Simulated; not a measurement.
# Er2RhIn, PBE: a self-consistent calculation at fixed positions

Program: an electronic-structure code (development build), plane waves with its own PAW datasets. The cell is a known structure type with other elements put in, then strained and with its atoms displaced. It was generated, and needn't be a real material.

## Input

Lengths are in Å, energies in eV and positions fractional. Keys for the starting density, mixing and convergence are left out.

```yaml
crystal:
  lattice:
    - [3.332132, 0.015704, -0.002359]
    - [0.015704, 3.332188, 0.000907]
    - [-0.005137, 0.001975, 7.271882]
  atoms:
    - { symbol: Er, position: [0.453409, 0.488522, 0.226173] }
    - { symbol: Er, position: [0.517351, 0.45984, 0.779806] }
    - { symbol: Rh, position: [0.006024, 0.988708, 0.977979] }
    - { symbol: In, position: [0.994701, 0.952113, 0.517406] }
kpoints:
  mp_grid: { grid: [5, 5, 3], shift: [0.5, 0.5, 0.0] }
magnetization:
  spin_polarized: false
scf:
  occupations: { method: fermi_dirac }
  lower_state_search: "off"
hamiltonian:
  pseudopotentials: { kind: paw }
  xc: pbe
basis:
  ecutwfc: 420
```

## Result

- Free energy: -36174.4712 eV per cell, -9043.6178 eV per atom (its zero depends on the PAW datasets)
- Energy extrapolated to zero smearing: -36173.9471 eV per cell
- Valence electrons: 74
- k-points at the start of the run: 38
- Spin: not polarised

Electrons near each atom are the smooth valence density's integral over a sphere (radii in Å: Er 1.40, Rh 1.40, In 1.40). The spheres may overlap, only waves up to 11 Å⁻¹ are summed, and the values aren't ionic charges.

| Atom | Electrons |
|---|---|
| Er 1 | 20.15 |
| Er 2 | 20.33 |
| Rh 3 | 16.37 |
| In 4 | 11.67 |

Long-wave Fourier components of the smooth valence density, as its integral over the cell times exp(-iG·r), in electrons:

| h k l | d, Å | Re | Im |
|---|---|---|---|
| 0 0 1 | 7.272 | 10.7 | 3.33 |
| 0 0 2 | 3.636 | -10.2 | 2.63 |
| 0 1 0 | 3.332 | -10.9 | -1.71 |
| 1 0 0 | 3.332 | -10.3 | -2.96 |
| 1 0 -1 | 3.031 | 4.06 | -2.87 |
| 0 1 1 | 3.030 | 0.85 | 0.44 |
| 0 1 -1 | 3.029 | -3.54 | -5.13 |
| 1 0 1 | 3.027 | -7.37 | 0.88 |
| 1 0 -2 | 2.458 | 39.0 | 2.02 |
| 0 1 2 | 2.457 | 38.5 | 6.52 |
| 0 1 -2 | 2.456 | 36.3 | 5.77 |
| 1 0 2 | 2.455 | 36.1 | 2.12 |
| 0 0 3 | 2.424 | -9.83 | 6.12 |
| 1 1 0 | 2.367 | 37.3 | 8.28 |

This state isn't known to be the ground state.
